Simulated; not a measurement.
# K2As2F8, a composed functional: a self-consistent calculation at fixed positions

Program: an electronic-structure code (development build), plane waves with its own PAW datasets. The cell is a known structure type with other elements put in, at an estimated volume. It was generated, and needn't be a real material.

## Input

Lengths are in Å, energies in eV and positions fractional. Keys for the starting density, mixing and convergence are left out.

```yaml
crystal:
  lattice:
    - [0.0, 5.337558, 0.0]
    - [5.337558, 0.0, 0.0]
    - [2.668779, 2.668779, -6.146598]
  atoms:
    - { symbol: K, position: [0.5, 0.5, 0.0] }
    - { symbol: K, position: [0.25, 0.75, 0.5] }
    - { symbol: As, position: [0.0, 0.0, 0.0] }
    - { symbol: As, position: [0.75, 0.25, 0.5] }
    - { symbol: F, position: [0.229, 0.293, 0.84] }
    - { symbol: F, position: [0.043, 0.181, 0.34] }
    - { symbol: F, position: [0.931, 0.867, 0.84] }
    - { symbol: F, position: [0.617, 0.479, 0.34] }
    - { symbol: F, position: [0.521, 0.957, 0.66] }
    - { symbol: F, position: [0.707, 0.069, 0.16] }
    - { symbol: F, position: [0.819, 0.383, 0.66] }
    - { symbol: F, position: [0.133, 0.771, 0.16] }
kpoints:
  mp_grid: { grid: [4, 4, 3], shift: [0.0, 0.0, 0.5] }
magnetization:
  spin_polarized: false
scf:
  occupations: { method: cold, width: 0.0187 }
  lower_state_search: "off"
hamiltonian:
  pseudopotentials: { kind: paw }
  xc: { exchange: rpw86, correlation: lda }
total_charge: -1
basis:
  ecutwfc: 420
```

## Result

- Free energy: -19587.2144 eV per cell, -1632.2679 eV per atom (its zero depends on the PAW datasets)
- Energy extrapolated to zero smearing: -19587.2143 eV per cell
- Valence electrons: 105
- k-points at the start of the run: 26
- Spin: not polarised

Electrons near each atom are the smooth valence density's integral over a sphere (radii in Å: K 1.40, As 1.40, F 0.96). The spheres may overlap, only waves up to 11 Å⁻¹ are summed, and the values aren't ionic charges.

| Atom | Electrons |
|---|---|
| K 1 | 7.93 |
| K 2 | 7.93 |
| As 3 | 16.86 |
| As 4 | 16.86 |
| F 5 | 6.87 |
| F 6 | 6.87 |
| F 7 | 6.87 |
| F 8 | 6.87 |
| F 9 | 6.87 |
| F 10 | 6.87 |
| F 11 | 6.87 |
| F 12 | 6.87 |

Long-wave Fourier components of the smooth valence density, as its integral over the cell times exp(-iG·r), in electrons:

| h k l | d, Å | Re | Im |
|---|---|---|---|
| 0 1 0 | 4.896 | 12.5 | -12.5 |
| 1 0 0 | 4.896 | 12.5 | 12.5 |
| 0 1 1 | 4.896 | 12.5 | 12.5 |
| 1 0 1 | 4.896 | 12.5 | -12.5 |
| 0 1 -1 | 3.250 | 9.69 | 9.69 |
| 1 0 -1 | 3.250 | 9.69 | -9.69 |
| 0 1 2 | 3.250 | 9.69 | -9.69 |
| 1 0 2 | 3.250 | 9.69 | 9.69 |
| 1 1 0 | 3.216 | 34.7 | 0.00 |
| 1 -1 1 | 3.216 | 34.7 | 0.00 |
| 1 -1 -1 | 3.216 | 34.7 | 0.00 |
| 1 1 2 | 3.216 | 34.7 | 0.00 |
| 0 0 2 | 3.073 | 11.5 | 0.00 |
| 0 2 1 | 2.669 | 2.82 | 0.00 |

This state isn't known to be the ground state.
